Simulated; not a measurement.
# V2Si2Hf, a composed functional: a self-consistent calculation at fixed positions

Program: an electronic-structure code (development build), plane waves with its own PAW datasets. The cell is a known structure type with other elements put in, at an estimated volume. It was generated, and needn't be a real material.

## Input

Lengths are in Å, energies in eV and positions fractional. Keys for the starting density, mixing and convergence are left out.

```yaml
crystal:
  lattice:
    - [0.0, 3.800655, 0.0]
    - [3.800655, 0.0, 0.0]
    - [1.900328, 1.900328, -4.903252]
  atoms:
    - { symbol: V, position: [0.75, 0.25, 0.5], spin: 2.0 }
    - { symbol: V, position: [0.25, 0.75, 0.5], spin: 2.0 }
    - { symbol: Si, position: [0.375, 0.375, 0.25], spin: 0.0 }
    - { symbol: Si, position: [0.625, 0.625, 0.75], spin: 0.0 }
    - { symbol: Hf, position: [0.0, 0.0, 0.0], spin: 0.0 }
kpoints:
  mp_grid: { grid: [3, 3, 2], shift: [0, 0, 0] }
magnetization:
  spin_polarized: true
scf:
  occupations: { method: fermi_dirac }
hamiltonian:
  pseudopotentials: { kind: paw }
  xc: { exchange: pbesol, correlation: pbesol, exx: { coeff: 0.083 } }
basis:
  ecutwfc: 420
```

## Result

The hybrid ran on the mesh above. Its free energy and density were then corrected to a 5×5×4 mesh, by adding the change that a PBEsol run showed between the two meshes.

- Free energy: -22631.4145 eV per cell, -4526.2829 eV per atom (its zero depends on the PAW datasets)
- Valence electrons: 60
- k-points at the start of the run: 8
- Spin: collinear, with every site's spin moment under 0.01 μB

Electrons near each atom are the smooth valence density's integral over a sphere (radii in Å: V 1.40, Si 1.40, Hf 1.40). The spheres may overlap, only waves up to 11 Å⁻¹ are summed, and the values aren't ionic charges.

| Atom | Electrons |
|---|---|
| V 1 | 13.00 |
| V 2 | 13.00 |
| Si 3 | 4.25 |
| Si 4 | 4.25 |
| Hf 5 | 23.88 |

Long-wave Fourier components of the smooth valence density, as its integral over the cell times exp(-iG·r), in electrons:

| h k l | d, Å | Re | Im |
|---|---|---|---|
| 0 0 1 | 4.903 | 0.12 | 0.00 |
| 0 1 1 | 3.544 | 16.8 | 0.00 |
| 1 0 1 | 3.544 | 16.8 | 0.00 |
| 0 1 0 | 3.544 | 16.8 | 0.00 |
| 1 0 0 | 3.544 | 16.8 | 0.00 |
| 1 1 1 | 2.688 | 2.25 | 0.00 |
| 1 -1 0 | 2.688 | 2.23 | 0.00 |
| 0 1 2 | 2.478 | 15.8 | 0.00 |
| 0 1 -1 | 2.478 | 15.8 | 0.00 |
| 1 0 2 | 2.478 | 15.8 | 0.00 |
| 1 0 -1 | 2.478 | 15.8 | 0.00 |
| 0 0 2 | 2.452 | 27.8 | 0.00 |
| 1 1 2 | 2.357 | 27.8 | 0.00 |
| 1 1 0 | 2.357 | 27.8 | 0.00 |

This state isn't known to be the ground state.
